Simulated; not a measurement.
# Sb4Pd2Nd2, PBE: a self-consistent calculation at fixed positions

Program: an electronic-structure code (development build), plane waves with its own PAW datasets. The cell is strained, with displaced atoms. It was generated, and needn't be a real material.

## Input

Lengths are in Å, energies in eV and positions fractional. Keys for the starting density, mixing and convergence are left out.

```yaml
crystal:
  lattice:
    - [4.501133, 0.046063, 0.005946]
    - [0.046063, 4.44051, 0.008666]
    - [0.012994, 0.01894, 9.452466]
  atoms:
    - { symbol: Sb, position: [0.743667, 0.268598, 0.489944] }
    - { symbol: Sb, position: [0.308782, 0.755357, 0.476772] }
    - { symbol: Pd, position: [0.715066, 0.247083, 0.986424] }
    - { symbol: Pd, position: [0.230402, 0.740314, 0.012186] }
    - { symbol: Nd, position: [0.263038, 0.278915, 0.226744] }
    - { symbol: Nd, position: [0.775988, 0.770087, 0.753124] }
    - { symbol: Sb, position: [0.242219, 0.259344, 0.625544] }
    - { symbol: Sb, position: [0.80743, 0.728551, 0.331876] }
kpoints:
  mp_grid: { grid: [4, 4, 2], shift: [0.0, 0.5, 0.5] }
magnetization:
  spin_polarized: false
scf:
  occupations: { method: fermi_dirac }
  lower_state_search: "off"
hamiltonian:
  pseudopotentials: { kind: paw }
  xc: pbe
basis:
  ecutwfc: 420
```

## Result

- Free energy: -54537.8689 eV per cell, -6817.2336 eV per atom (its zero depends on the PAW datasets)
- Energy extrapolated to zero smearing: -54537.2542 eV per cell
- Valence electrons: 124
- k-points at the start of the run: 16
- Spin: not polarised

Electrons near each atom are the smooth valence density's integral over a sphere (radii in Å: Sb 1.40, Pd 1.40, Nd 1.40). The spheres may overlap, only waves up to 11 Å⁻¹ are summed, and the values aren't ionic charges.

| Atom | Electrons |
|---|---|
| Sb 1 | 13.65 |
| Sb 2 | 13.63 |
| Pd 3 | 17.04 |
| Pd 4 | 17.06 |
| Nd 5 | 11.63 |
| Nd 6 | 11.53 |
| Sb 7 | 13.54 |
| Sb 8 | 13.51 |

Long-wave Fourier components of the smooth valence density, as its integral over the cell times exp(-iG·r), in electrons:

| h k l | d, Å | Re | Im |
|---|---|---|---|
| 0 0 1 | 9.452 | -8.29 | -4.93 |
| 0 0 2 | 4.726 | 27.1 | 0.98 |
| 1 0 0 | 4.500 | -0.58 | -0.32 |
| 0 1 0 | 4.440 | -4.34 | 0.01 |
| 1 0 1 | 4.067 | -3.30 | -0.14 |
| 1 0 -1 | 4.059 | 4.59 | 1.10 |
| 0 1 1 | 4.025 | 4.21 | 4.91 |
| 0 1 -1 | 4.013 | -1.70 | -2.39 |
| 1 0 2 | 3.264 | -29.0 | -3.13 |
| 1 0 -2 | 3.255 | 14.6 | -4.83 |
| 0 1 2 | 3.242 | -17.3 | -5.38 |
| 0 1 -2 | 3.230 | 16.7 | -5.27 |
| 1 1 0 | 3.194 | 9.66 | 6.81 |
| 0 0 3 | 3.151 | 18.7 | 0.79 |

This state isn't known to be the ground state.
